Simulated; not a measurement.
# Sn8O23Ba8, PBE: a self-consistent calculation at fixed positions

Program: an electronic-structure code (development build), plane waves with its own PAW datasets. The cell is a crystal's, with a point defect. It was generated, and needn't be a real material.

## Input

Lengths are in Å, energies in eV and positions fractional. Keys for the starting density, mixing and convergence are left out.

```yaml
crystal:
  lattice:
    - [8.2649935, 0.0, 0.0]
    - [0.0, 8.2649935, 0.0]
    - [0.0, 0.0, 8.2649935]
  atoms:
    - { symbol: Sn, position: [0.0, 0.0, 0.0] }
    - { symbol: Sn, position: [0.0, 0.0, 0.5] }
    - { symbol: Sn, position: [0.0, 0.5, 0.0] }
    - { symbol: Sn, position: [0.0, 0.5, 0.5] }
    - { symbol: Sn, position: [0.5, 0.0, 0.0] }
    - { symbol: Sn, position: [0.5, 0.0, 0.5] }
    - { symbol: Sn, position: [0.5, 0.5, 0.999903145], spin: 0.5 }
    - { symbol: Sn, position: [0.5, 0.5, 0.500096855], spin: 0.5 }
    - { symbol: O, position: [0.25, 0.0, 0.0] }
    - { symbol: O, position: [0.25, 0.0, 0.5] }
    - { symbol: O, position: [0.25, 0.5, 0.0] }
    - { symbol: O, position: [0.25, 0.5, 0.5] }
    - { symbol: O, position: [0.75, 0.0, 0.0] }
    - { symbol: O, position: [0.75, 0.0, 0.5] }
    - { symbol: O, position: [0.75, 0.5, 0.0] }
    - { symbol: O, position: [0.75, 0.5, 0.5] }
    - { symbol: O, position: [0.0, 0.25, 0.0] }
    - { symbol: O, position: [0.0, 0.25, 0.5] }
    - { symbol: O, position: [0.0, 0.75, 0.0] }
    - { symbol: O, position: [0.0, 0.75, 0.5] }
    - { symbol: O, position: [0.5, 0.25, 0.0] }
    - { symbol: O, position: [0.5, 0.25, 0.5] }
    - { symbol: O, position: [0.5, 0.75, 0.0] }
    - { symbol: O, position: [0.5, 0.75, 0.5] }
    - { symbol: O, position: [0.0, 0.0, 0.25] }
    - { symbol: O, position: [0.0, 0.0, 0.75] }
    - { symbol: O, position: [0.0, 0.5, 0.25] }
    - { symbol: O, position: [0.0, 0.5, 0.75] }
    - { symbol: O, position: [0.5, 0.0, 0.25] }
    - { symbol: O, position: [0.5, 0.0, 0.75] }
    - { symbol: O, position: [0.5, 0.5, 0.25] }
    - { symbol: Ba, position: [0.25, 0.25, 0.25] }
    - { symbol: Ba, position: [0.25, 0.25, 0.75] }
    - { symbol: Ba, position: [0.25, 0.75, 0.25] }
    - { symbol: Ba, position: [0.25, 0.75, 0.75] }
    - { symbol: Ba, position: [0.75, 0.25, 0.25] }
    - { symbol: Ba, position: [0.75, 0.25, 0.75] }
    - { symbol: Ba, position: [0.75, 0.75, 0.25] }
    - { symbol: Ba, position: [0.75, 0.75, 0.75] }
kpoints:
  mp_grid: { grid: [2, 2, 2], shift: [0.5, 0.5, 0.5] }
magnetization:
  spin_polarized: true
scf:
  occupations: { method: gaussian, width: 0.0156 }
hamiltonian:
  pseudopotentials: { kind: paw }
  xc: pbe
basis:
  ecutwfc: 420
total_charge: 1
```

## Result

- Free energy: -108878.0700 eV per cell, -2791.7454 eV per atom (its zero depends on the PAW datasets)
- Energy extrapolated to zero smearing: -108878.0700 eV per cell
- Valence electrons: 329
- k-points at the start of the run: 1
- Spin: collinear

Electrons near each atom are the smooth valence density's integral over a sphere (radii in Å: Sn 1.40, O 0.95, Ba 1.40). The spheres may overlap, only waves up to 11 Å⁻¹ are summed, and the values aren't ionic charges. The spin moments are the program's own, from other spheres that don't overlap.

| Atom | Electrons | Spin moment, μB |
|---|---|---|
| Sn 1 | 12.70 | 0.00 |
| Sn 2 | 12.70 | 0.00 |
| Sn 3 | 12.70 | 0.01 |
| Sn 4 | 12.70 | 0.01 |
| Sn 5 | 12.70 | 0.01 |
| Sn 6 | 12.70 | 0.01 |
| Sn 7 | 12.60 | 0.03 |
| Sn 8 | 12.60 | 0.03 |
| O 9 | 5.71 | 0.01 |
| O 10 | 5.71 | 0.01 |
| O 11 | 5.70 | 0.04 |
| O 12 | 5.70 | 0.04 |
| O 13 | 5.71 | 0.01 |
| O 14 | 5.71 | 0.01 |
| O 15 | 5.70 | 0.04 |
| O 16 | 5.70 | 0.04 |
| O 17 | 5.71 | 0.01 |
| O 18 | 5.71 | 0.01 |
| O 19 | 5.71 | 0.01 |
| O 20 | 5.71 | 0.01 |
| O 21 | 5.70 | 0.04 |
| O 22 | 5.70 | 0.04 |
| O 23 | 5.70 | 0.04 |
| O 24 | 5.70 | 0.04 |
| O 25 | 5.71 | 0.01 |
| O 26 | 5.71 | 0.02 |
| O 27 | 5.71 | 0.02 |
| O 28 | 5.71 | 0.00 |
| O 29 | 5.71 | 0.02 |
| O 30 | 5.71 | 0.00 |
| O 31 | 5.72 | 0.00 |
| Ba 32 | 7.38 | 0.00 |
| Ba 33 | 7.38 | 0.01 |
| Ba 34 | 7.38 | 0.00 |
| Ba 35 | 7.38 | 0.01 |
| Ba 36 | 7.38 | 0.00 |
| Ba 37 | 7.38 | 0.01 |
| Ba 38 | 7.38 | 0.00 |
| Ba 39 | 7.38 | 0.01 |

Long-wave Fourier components of the smooth valence density, as its integral over the cell times exp(-iG·r), in electrons:

| h k l | d, Å | Re | Im |
|---|---|---|---|
| 0 0 1 | 8.265 | 0.00 | -5.92 |
| 0 1 0 | 8.265 | 5.95 | 0.00 |
| 1 0 0 | 8.265 | 5.95 | 0.00 |
| 0 1 1 | 5.844 | 0.00 | 5.69 |
| 0 1 -1 | 5.844 | 0.00 | -5.69 |
| 1 0 1 | 5.844 | 0.00 | 5.69 |
| 1 0 -1 | 5.844 | 0.00 | -5.69 |
| 1 1 0 | 5.844 | -5.68 | 0.00 |
| 1 -1 0 | 5.844 | -5.68 | 0.00 |
| 1 1 1 | 4.772 | 0.00 | -5.53 |
| 1 1 -1 | 4.772 | 0.00 | 5.53 |
| 1 -1 1 | 4.772 | 0.00 | -5.53 |
| 1 -1 -1 | 4.772 | 0.00 | 5.53 |
| 0 0 2 | 4.133 | 83.6 | 0.00 |

This state isn't known to be the ground state.
